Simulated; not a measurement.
# Rb2CdSe2O6, PBEsol with spin-orbit coupling: a self-consistent calculation at fixed positions

Program: an electronic-structure code (development build), plane waves with its own PAW datasets. The cell is a known structure type with other elements put in, at an estimated volume. It was generated, and needn't be a real material.

## Input

Lengths are in Å, energies in eV and positions fractional. Keys for the starting density, mixing and convergence are left out.

```yaml
crystal:
  lattice:
    - [5.869192, 0.0, 0.0]
    - [-2.934596, 5.08287, 0.0]
    - [0.0, -3.388577, 6.506537]
  atoms:
    - { symbol: Rb, position: [0.80396, 0.60782, 0.41178] }
    - { symbol: Rb, position: [0.19604, 0.39218, 0.58822] }
    - { symbol: Cd, position: [0.0, 0.0, 0.0] }
    - { symbol: Se, position: [0.624, 0.2479, 0.8719] }
    - { symbol: Se, position: [0.376, 0.7521, 0.1281] }
    - { symbol: O, position: [0.74196, 0.01822, 0.76018] }
    - { symbol: O, position: [0.74196, 0.48392, 0.76018] }
    - { symbol: O, position: [0.27626, 0.01822, 0.76018] }
    - { symbol: O, position: [0.25804, 0.98178, 0.23982] }
    - { symbol: O, position: [0.72374, 0.98178, 0.23982] }
    - { symbol: O, position: [0.25804, 0.51608, 0.23982] }
kpoints:
  mp_grid: { grid: [4, 4, 3], shift: [0.0, 0.5, 0.5] }
magnetization:
  noncollinear: true
  spin_orbit: true
scf:
  occupations: { method: fermi_dirac }
hamiltonian:
  pseudopotentials: { kind: paw_fr }
  xc: pbesol
basis:
  ecutwfc: 420
```

## Result

- Free energy: -28834.5227 eV per cell, -2621.3202 eV per atom (its zero depends on the PAW datasets)
- Energy extrapolated to zero smearing: -28834.5227 eV per cell
- Valence electrons: 106
- k-points at the start of the run: 24
- Spin: spinor wavefunctions, with every site's spin moment under 0.01 μB

Electrons near each atom are the smooth valence density's integral over a sphere (radii in Å: Rb 1.40, Cd 1.40, Se 1.40, O 0.95). The spheres may overlap, only waves up to 11 Å⁻¹ are summed, and the values aren't ionic charges.

| Atom | Electrons |
|---|---|
| Rb 1 | 7.45 |
| Rb 2 | 7.45 |
| Cd 3 | 18.55 |
| Se 4 | 16.51 |
| Se 5 | 16.51 |
| O 6 | 5.67 |
| O 7 | 5.67 |
| O 8 | 5.67 |
| O 9 | 5.67 |
| O 10 | 5.67 |
| O 11 | 5.67 |

Long-wave Fourier components of the smooth valence density, as its integral over the cell times exp(-iG·r), in electrons:

| h k l | d, Å | Re | Im |
|---|---|---|---|
| 0 0 1 | 6.506 | 27.5 | 0.00 |
| 1 -1 0 | 4.919 | -0.72 | 0.00 |
| 1 0 0 | 4.919 | -0.70 | 0.00 |
| 0 1 -1 | 4.919 | -0.70 | 0.00 |
| 1 0 -1 | 4.508 | 17.7 | 0.00 |
| 0 1 0 | 4.508 | 17.7 | 0.00 |
| 1 -1 1 | 4.508 | 17.7 | 0.00 |
| 1 -1 -1 | 3.520 | -16.2 | 0.00 |
| 1 0 1 | 3.520 | -16.2 | 0.00 |
| 0 1 -2 | 3.520 | -16.2 | 0.00 |
| 0 0 2 | 3.253 | -10.3 | 0.00 |
| 1 0 -2 | 3.096 | 41.5 | 0.00 |
| 0 1 1 | 3.096 | 41.5 | 0.00 |
| 1 -1 2 | 3.096 | 41.5 | 0.00 |

This state isn't known to be the ground state.
